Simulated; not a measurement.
# Ta2S8Ag2Rb4, LDA: a self-consistent calculation at fixed positions

Program: an electronic-structure code (development build), plane waves with its own PAW datasets. The cell is a slab in vacuum. It was generated, and needn't be a real material.

## Input

Lengths are in Å, energies in eV and positions fractional. Keys for the starting density, mixing and convergence are left out.

```yaml
crystal:
  lattice:
    - [7.401651, 0.0, 0.0]
    - [0.963597, -12.494943, 0.0]
    - [0.0, 0.0, 22.77023651]
  atoms:
    - { symbol: Ta, position: [0.055646, 0.179669, 0.525772] }
    - { symbol: Ta, position: [0.650772, 0.709868, 0.4677578] }
    - { symbol: S, position: [0.823273, 0.265645, 0.56628894] }
    - { symbol: S, position: [0.294301, 0.298165, 0.51905247] }
    - { symbol: S, position: [0.195584, 0.043857, 0.58983009] }
    - { symbol: S, position: [0.974091, 0.087521, 0.4385267] }
    - { symbol: S, position: [0.896876, 0.614041, 0.42575326] }
    - { symbol: S, position: [0.419259, 0.575295, 0.48363612] }
    - { symbol: S, position: [0.524336, 0.836232, 0.4102033] }
    - { symbol: S, position: [0.751196, 0.785013, 0.5562692] }
    - { symbol: Ag, position: [0.228059, 0.251714, 0.41016991] }
    - { symbol: Ag, position: [0.455123, 0.658047, 0.57682513] }
    - { symbol: Rb, position: [0.69651, 0.352007, 0.42518004] }
    - { symbol: Rb, position: [0.583392, 0.041644, 0.50878564] }
    - { symbol: Rb, position: [0.005302, 0.522147, 0.56815887] }
    - { symbol: Rb, position: [0.118315, 0.837975, 0.48920697] }
kpoints:
  mp_grid: { grid: [3, 2, 1], shift: [0.5, 0.5, 0.0] }
magnetization:
  spin_polarized: false
scf:
  occupations: { method: fermi_dirac }
hamiltonian:
  pseudopotentials: { kind: paw }
  xc: lda
basis:
  ecutwfc: 420
efield:
  axis: 3
  dipole_correction: true
```

## Result

- Free energy: -53929.2578 eV per cell, -3370.5786 eV per atom (its zero depends on the PAW datasets)
- Energy extrapolated to zero smearing: -53929.2386 eV per cell
- Valence electrons: 148
- k-points at the start of the run: 3
- Spin: not polarised

Electrons near each atom are the smooth valence density's integral over a sphere (radii in Å: Ta 1.40, S 1.32, Ag 1.40, Rb 1.40). The spheres may overlap, only waves up to 11 Å⁻¹ are summed, and the values aren't ionic charges.

| Atom | Electrons |
|---|---|
| Ta 1 | 11.38 |
| Ta 2 | 11.37 |
| S 3 | 5.43 |
| S 4 | 5.22 |
| S 5 | 5.19 |
| S 6 | 5.23 |
| S 7 | 5.27 |
| S 8 | 5.23 |
| S 9 | 5.36 |
| S 10 | 5.27 |
| Ag 11 | 17.84 |
| Ag 12 | 17.96 |
| Rb 13 | 7.42 |
| Rb 14 | 7.43 |
| Rb 15 | 7.42 |
| Rb 16 | 7.44 |

Long-wave Fourier components of the smooth valence density, as the integral over the cell of the density times exp(-iG·r), in electrons:

| h k l | d, Å | Re | Im |
|---|---|---|---|
| 0 0 1 | 22.770 | -135 | -2.62 |
| 0 1 0 | 12.495 | -5.61 | -1.47 |
| 0 0 2 | 11.385 | 100 | 3.52 |
| 0 1 1 | 10.954 | -5.39 | -1.46 |
| 0 1 -1 | 10.954 | 14.5 | 2.41 |
| 0 1 2 | 8.416 | 14.7 | 5.48 |
| 0 1 -2 | 8.416 | -17.6 | -1.43 |
| 0 0 3 | 7.590 | -54.4 | -1.88 |
| 1 0 0 | 7.380 | -3.85 | -9.04 |
| 1 0 1 | 7.020 | 2.93 | 5.70 |
| 1 0 -1 | 7.020 | 3.62 | 8.66 |
| 1 1 0 | 6.580 | -11.6 | -35.9 |
| 0 1 3 | 6.487 | -19.4 | -8.98 |
| 0 1 -3 | 6.487 | 13.1 | -0.75 |

This state isn't known to be the ground state.
